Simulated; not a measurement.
# O4Cl2Cd2Bi2Sn, r2SCAN: a self-consistent calculation at fixed positions

Program: an electronic-structure code (development build), plane waves with its own PAW datasets. The cell is a crystal's, with a point defect. It was generated, and needn't be a real material.

## Input

Lengths are in Å, energies in eV and positions fractional. Keys for the starting density, mixing and convergence are left out.

```yaml
crystal:
  lattice:
    - [7.930499, 0.014413, -0.019522]
    - [0.007863, 4.3123, 0.003062]
    - [-1.281032, 0.002091, 6.194304]
  atoms:
    - { symbol: O, position: [0.867049, 0.259928, 0.499568] }
    - { symbol: O, position: [0.128468, 0.758282, 0.46831] }
    - { symbol: O, position: [0.400825, 0.232799, 0.545916] }
    - { symbol: O, position: [0.59727, 0.760164, 0.449137] }
    - { symbol: Cl, position: [0.822341, 0.75199, 0.034803] }
    - { symbol: Cl, position: [0.169354, 0.23932, 0.958966] }
    - { symbol: Cd, position: [0.917419, 0.764003, 0.665367] }
    - { symbol: Cd, position: [0.093668, 0.247009, 0.331725] }
    - { symbol: Bi, position: [0.586535, 0.265428, 0.312417] }
    - { symbol: Bi, position: [0.410517, 0.750422, 0.690348] }
    - { symbol: Sn, position: [0.339575, 0.708837, 0.147931] }
kpoints:
  mp_grid: { grid: [3, 4, 3], shift: [0.5, 0.5, 0.5] }
magnetization:
  spin_polarized: false
scf:
  occupations: { method: fermi_dirac }
  lower_state_search: "off"
hamiltonian:
  pseudopotentials: { kind: paw }
  xc: r2scan
basis:
  ecutwfc: 500
```

## Result

- Free energy: -51836.7011 eV per cell, -4712.4274 eV per atom (its zero depends on the PAW datasets)
- Energy extrapolated to zero smearing: -51836.6377 eV per cell
- Valence electrons: 122
- k-points at the start of the run: 18
- Spin: not polarised

Electrons near each atom are the smooth valence density's integral over a sphere (radii in Å: O 0.95, Cl 1.28, Cd 1.40, Bi 1.40, Sn 1.40). The spheres may overlap, only waves up to 11 Å⁻¹ are summed, and the values aren't ionic charges.

| Atom | Electrons |
|---|---|
| O 1 | 5.57 |
| O 2 | 5.57 |
| O 3 | 5.63 |
| O 4 | 5.64 |
| Cl 5 | 6.19 |
| Cl 6 | 6.28 |
| Cd 7 | 18.53 |
| Cd 8 | 18.61 |
| Bi 9 | 12.73 |
| Bi 10 | 12.66 |
| Sn 11 | 12.30 |

Long-wave Fourier components of the smooth valence density, as its integral over the cell times exp(-iG·r), in electrons:

| h k l | d, Å | Re | Im |
|---|---|---|---|
| 1 0 0 | 7.762 | 6.65 | -11.7 |
| 0 0 1 | 6.191 | -30.5 | -10.8 |
| 1 0 -1 | 5.411 | 3.87 | -10.1 |
| 1 0 1 | 4.419 | -13.2 | -0.33 |
| 0 1 0 | 4.312 | -0.71 | 10.2 |
| 2 0 0 | 3.881 | 15.7 | 8.00 |
| 1 1 0 | 3.776 | -1.61 | -3.22 |
| 1 -1 0 | 3.764 | 7.49 | 5.91 |
| 2 0 -1 | 3.641 | 14.5 | 0.63 |
| 0 1 1 | 3.541 | -31.7 | 9.19 |
| 0 1 -1 | 3.536 | 27.1 | 1.81 |
| 1 1 -1 | 3.375 | 11.5 | 4.36 |
| 1 -1 -1 | 3.370 | -11.7 | 0.38 |
| 1 0 -2 | 3.102 | 1.35 | -1.36 |

This state isn't known to be the ground state.
